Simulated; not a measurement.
# Ba4Si2S8, PBE: a self-consistent calculation at fixed positions

Program: an electronic-structure code (development build), plane waves with its own PAW datasets. The cell is a known structure type with other elements put in, then strained and with its atoms displaced. It was generated, and needn't be a real material.

## Input

Lengths are in Å, energies in eV and positions fractional. Keys for the starting density, mixing and convergence are left out.

```yaml
crystal:
  lattice:
    - [6.842344, -0.017456, 0.007616]
    - [-0.017701, 6.813481, -0.007951]
    - [-2.931731, -0.002211, 8.273632]
  atoms:
    - { symbol: Ba, position: [0.283891, 0.257437, 0.081211] }
    - { symbol: Ba, position: [0.69256, 0.759506, 0.917248] }
    - { symbol: Ba, position: [0.242069, 0.228595, 0.542023] }
    - { symbol: Ba, position: [0.760422, 0.730366, 0.459308] }
    - { symbol: Si, position: [0.771493, 0.257046, 0.714786] }
    - { symbol: Si, position: [0.213925, 0.739375, 0.3175] }
    - { symbol: S, position: [0.643595, 0.220895, 0.427687] }
    - { symbol: S, position: [0.369594, 0.752095, 0.578572] }
    - { symbol: S, position: [0.003918, 0.516518, 0.24833] }
    - { symbol: S, position: [0.992171, 0.000882, 0.768479] }
    - { symbol: S, position: [0.011222, 0.511941, 0.781851] }
    - { symbol: S, position: [0.948139, 0.989175, 0.22397] }
    - { symbol: S, position: [0.587067, 0.254166, 0.875291] }
    - { symbol: S, position: [0.422185, 0.762188, 0.134123] }
kpoints:
  mp_grid: { grid: [3, 3, 2], shift: [0.5, 0.0, 0.5] }
magnetization:
  spin_polarized: false
scf:
  occupations: { method: fermi_dirac }
  lower_state_search: "off"
hamiltonian:
  pseudopotentials: { kind: paw }
  xc: pbe
basis:
  ecutwfc: 420
```

## Result

- Free energy: -32307.0228 eV per cell, -2307.6445 eV per atom (its zero depends on the PAW datasets)
- Energy extrapolated to zero smearing: -32307.0228 eV per cell
- Valence electrons: 96
- k-points at the start of the run: 9
- Spin: not polarised

Electrons near each atom are the smooth valence density's integral over a sphere (radii in Å: Ba 1.40, Si 1.40, S 1.32). The spheres may overlap, only waves up to 11 Å⁻¹ are summed, and the values aren't ionic charges.

| Atom | Electrons |
|---|---|
| Ba 1 | 7.32 |
| Ba 2 | 7.35 |
| Ba 3 | 7.35 |
| Ba 4 | 7.37 |
| Si 5 | 3.49 |
| Si 6 | 3.64 |
| S 7 | 5.25 |
| S 8 | 5.38 |
| S 9 | 5.49 |
| S 10 | 5.34 |
| S 11 | 5.30 |
| S 12 | 5.26 |
| S 13 | 5.37 |
| S 14 | 5.25 |

Long-wave Fourier components of the smooth valence density, as its integral over the cell times exp(-iG·r), in electrons:

| h k l | d, Å | Re | Im |
|---|---|---|---|
| 0 0 1 | 8.277 | -3.27 | 0.21 |
| 0 1 0 | 6.813 | 1.23 | 1.40 |
| 1 0 0 | 6.452 | 2.52 | 1.74 |
| 1 0 -1 | 6.184 | 4.51 | 0.84 |
| 0 1 -1 | 5.266 | -4.96 | -0.76 |
| 0 1 1 | 5.254 | 4.46 | -0.32 |
| 1 -1 0 | 4.698 | 7.50 | 1.54 |
| 1 1 0 | 4.672 | -9.47 | 1.56 |
| 1 -1 -1 | 4.587 | 1.87 | 1.83 |
| 1 1 -1 | 4.571 | -3.43 | -0.11 |
| 1 0 1 | 4.424 | -6.83 | -0.16 |
| 1 0 -2 | 4.171 | 1.10 | -2.33 |
| 0 0 2 | 4.138 | 0.75 | 1.58 |
| 1 -1 1 | 3.719 | 3.89 | 2.00 |

This state isn't known to be the ground state.
